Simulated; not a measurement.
# HoMo6Se8, r2SCAN +U: a self-consistent calculation at fixed positions

Program: an electronic-structure code (development build), plane waves with its own PAW datasets. The cell is a known structure type with other elements put in, then strained and with its atoms displaced. It was generated, and needn't be a real material.

## Input

Lengths are in Å, energies in eV and positions fractional. Keys for the starting density, mixing and convergence are left out.

```yaml
crystal:
  lattice:
    - [4.662846, 2.850904, 3.990272]
    - [-4.626568, 2.684878, 4.062023]
    - [-0.125643, -5.663235, 4.114762]
  atoms:
    - { symbol: Ho, position: [0.999721, 0.979033, 0.009998] }
    - { symbol: Mo, position: [0.420884, 0.230729, 0.557073] }
    - { symbol: Mo, position: [0.556861, 0.412611, 0.22109] }
    - { symbol: Mo, position: [0.221617, 0.552573, 0.423948] }
    - { symbol: Mo, position: [0.576393, 0.78015, 0.442743] }
    - { symbol: Mo, position: [0.435463, 0.585384, 0.768773] }
    - { symbol: Mo, position: [0.778341, 0.424714, 0.573641] }
    - { symbol: Se, position: [0.133481, 0.37412, 0.755708] }
    - { symbol: Se, position: [0.752483, 0.127252, 0.384173] }
    - { symbol: Se, position: [0.372348, 0.75115, 0.130151] }
    - { symbol: Se, position: [0.858194, 0.631571, 0.236982] }
    - { symbol: Se, position: [0.243823, 0.866565, 0.635089] }
    - { symbol: Se, position: [0.649907, 0.244013, 0.878886] }
    - { symbol: Se, position: [0.232655, 0.243109, 0.239309] }
    - { symbol: Se, position: [0.76323, 0.764993, 0.75705] }
kpoints:
  mp_grid: { grid: [3, 3, 3], shift: [0.0, 0.5, 0.5] }
magnetization:
  spin_polarized: false
scf:
  occupations: { method: fermi_dirac }
hamiltonian:
  pseudopotentials: { kind: paw }
  xc: r2scan
  hubbard:
    projectors: all-electron-ortho-atomic
    sites: [{ species: Ho, l: f, u: 5.54, j: 0.9 }]
basis:
  ecutwfc: 500
```

## Result

- Free energy: -84968.2624 eV per cell, -5664.5508 eV per atom (its zero depends on the PAW datasets)
- Energy extrapolated to zero smearing: -84968.1235 eV per cell
- Valence electrons: 233
- k-points at the start of the run: 14
- Spin: not polarised

Electrons near each atom are the smooth valence density's integral over a sphere (radii in Å: Ho 1.40, Mo 1.40, Se 1.40). The spheres may overlap, only waves up to 11 Å⁻¹ are summed, and the values aren't ionic charges.

| Atom | Electrons |
|---|---|
| Ho 1 | 18.73 |
| Mo 2 | 12.73 |
| Mo 3 | 12.75 |
| Mo 4 | 12.74 |
| Mo 5 | 12.70 |
| Mo 6 | 12.75 |
| Mo 7 | 12.68 |
| Se 8 | 15.22 |
| Se 9 | 15.32 |
| Se 10 | 15.22 |
| Se 11 | 15.20 |
| Se 12 | 15.28 |
| Se 13 | 15.18 |
| Se 14 | 15.28 |
| Se 15 | 15.21 |

Eigenvalues of the Hubbard occupation matrices (for one spin):

- Ho 1 4f: 0.01 0.24 1.00 1.00 1.00 1.00 1.00

Long-wave Fourier components of the smooth valence density, as its integral over the cell times exp(-iG·r), in electrons:

| h k l | d, Å | Re | Im |
|---|---|---|---|
| 0 0 1 | 6.994 | -19.4 | -0.51 |
| 1 0 0 | 6.758 | -17.6 | 1.17 |
| 0 1 0 | 6.701 | -18.7 | 1.30 |
| 0 1 1 | 4.951 | 13.5 | 3.58 |
| 1 1 0 | 4.884 | 17.0 | 3.27 |
| 1 0 -1 | 4.882 | 17.2 | -0.26 |
| 1 0 1 | 4.839 | 17.0 | 1.51 |
| 0 1 -1 | 4.734 | 17.0 | 3.42 |
| 1 -1 0 | 4.642 | 14.7 | 2.23 |
| 1 1 1 | 4.055 | 23.4 | 1.57 |
| 1 1 -1 | 3.956 | 21.6 | -1.20 |
| 1 -1 -1 | 3.936 | 23.1 | -0.01 |
| 1 -1 1 | 3.803 | 18.2 | -7.58 |
| 0 0 2 | 3.497 | -26.0 | -4.38 |

This state isn't known to be the ground state.
